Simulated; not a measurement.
# F6Pd2, PBE +U: a self-consistent calculation at fixed positions

Program: an electronic-structure code (development build), plane waves with its own PAW datasets. The cell matches entry 2310600 of the Crystallography Open Database, at 1.021 times its volume per atom.

## Input

Lengths are in Å, energies in eV and positions fractional. Keys for the starting density, mixing and convergence are left out.

```yaml
crystal:
  lattice:
    - [2.286698, -1.665961, -4.175058]
    - [0.0, 2.829207, -4.175058]
    - [3.274931, 1.665961, 4.175058]
  atoms:
    - { symbol: F, position: [0.917, 0.583, 0.75] }
    - { symbol: F, position: [0.25, 0.917, 0.75] }
    - { symbol: F, position: [0.583, 0.25, 0.75] }
    - { symbol: F, position: [0.083, 0.417, 0.25] }
    - { symbol: F, position: [0.75, 0.083, 0.25] }
    - { symbol: F, position: [0.417, 0.75, 0.25] }
    - { symbol: Pd, position: [0.0, 0.0, 0.0] }
    - { symbol: Pd, position: [0.5, 0.5, 0.5] }
kpoints:
  mp_grid: { grid: [4, 4, 4], shift: [0.0, 0.0, 0.0] }
magnetization:
  spin_polarized: true
  magnetic_field: 35.16
scf:
  occupations: { method: fermi_dirac }
hamiltonian:
  pseudopotentials: { kind: paw }
  xc: pbe
  hubbard:
    projectors: all-electron-ortho-atomic
    sites: [{ species: Pd, l: d, u_eff: 3.18 }]
basis:
  ecutwfc: 420
```

## Result

- Free energy: -18786.1473 eV per cell, -2348.2684 eV per atom (its zero depends on the PAW datasets)
- Energy extrapolated to zero smearing: -18786.1110 eV per cell
- Valence electrons: 78
- k-points at the start of the run: 36 (the crystal's symmetry wasn't imposed)
- Spin: collinear
- Total spin moment of the cell: about 2.0 μB

Electrons near each atom are the smooth valence density's integral over a sphere (radii in Å: F 0.96, Pd 1.40). The spheres may overlap, only waves up to 11 Å⁻¹ are summed, and the values aren't ionic charges. The spin moments are the program's own, from other spheres that don't overlap.

| Atom | Electrons | Spin moment, μB |
|---|---|---|
| F 1 | 6.64 | 0.05 |
| F 2 | 6.64 | 0.05 |
| F 3 | 6.64 | 0.05 |
| F 4 | 6.64 | 0.05 |
| F 5 | 6.64 | 0.05 |
| F 6 | 6.64 | 0.05 |
| Pd 7 | 17.20 | 0.74 |
| Pd 8 | 17.20 | 0.74 |

Long-wave Fourier components of the smooth valence density, as the integral over the cell of the density times exp(-iG·r), in electrons:

| h k l | d, Å | Re | Im |
|---|---|---|---|
| 1 1 0 | 3.721 | 26.0 | 0.00 |
| 0 1 -1 | 3.721 | 26.0 | 0.00 |
| 1 0 -1 | 3.721 | 26.0 | 0.00 |
| 1 0 1 | 2.757 | 21.3 | 0.00 |
| 1 1 -2 | 2.757 | 21.3 | 0.00 |
| 0 1 1 | 2.757 | 21.3 | 0.00 |
| 2 1 -1 | 2.522 | 5.11 | 0.00 |
| 1 -1 0 | 2.522 | 5.11 | 0.00 |
| 1 2 -1 | 2.522 | 5.11 | 0.00 |
| 0 0 2 | 2.369 | -9.32 | 0.00 |
| 2 1 0 | 2.226 | -22.8 | 0.00 |
| 1 -1 1 | 2.226 | 22.8 | 0.00 |
| 1 2 -2 | 2.226 | -22.8 | 0.00 |
| 1 2 0 | 2.226 | 22.8 | 0.00 |

This state isn't known to be the ground state.
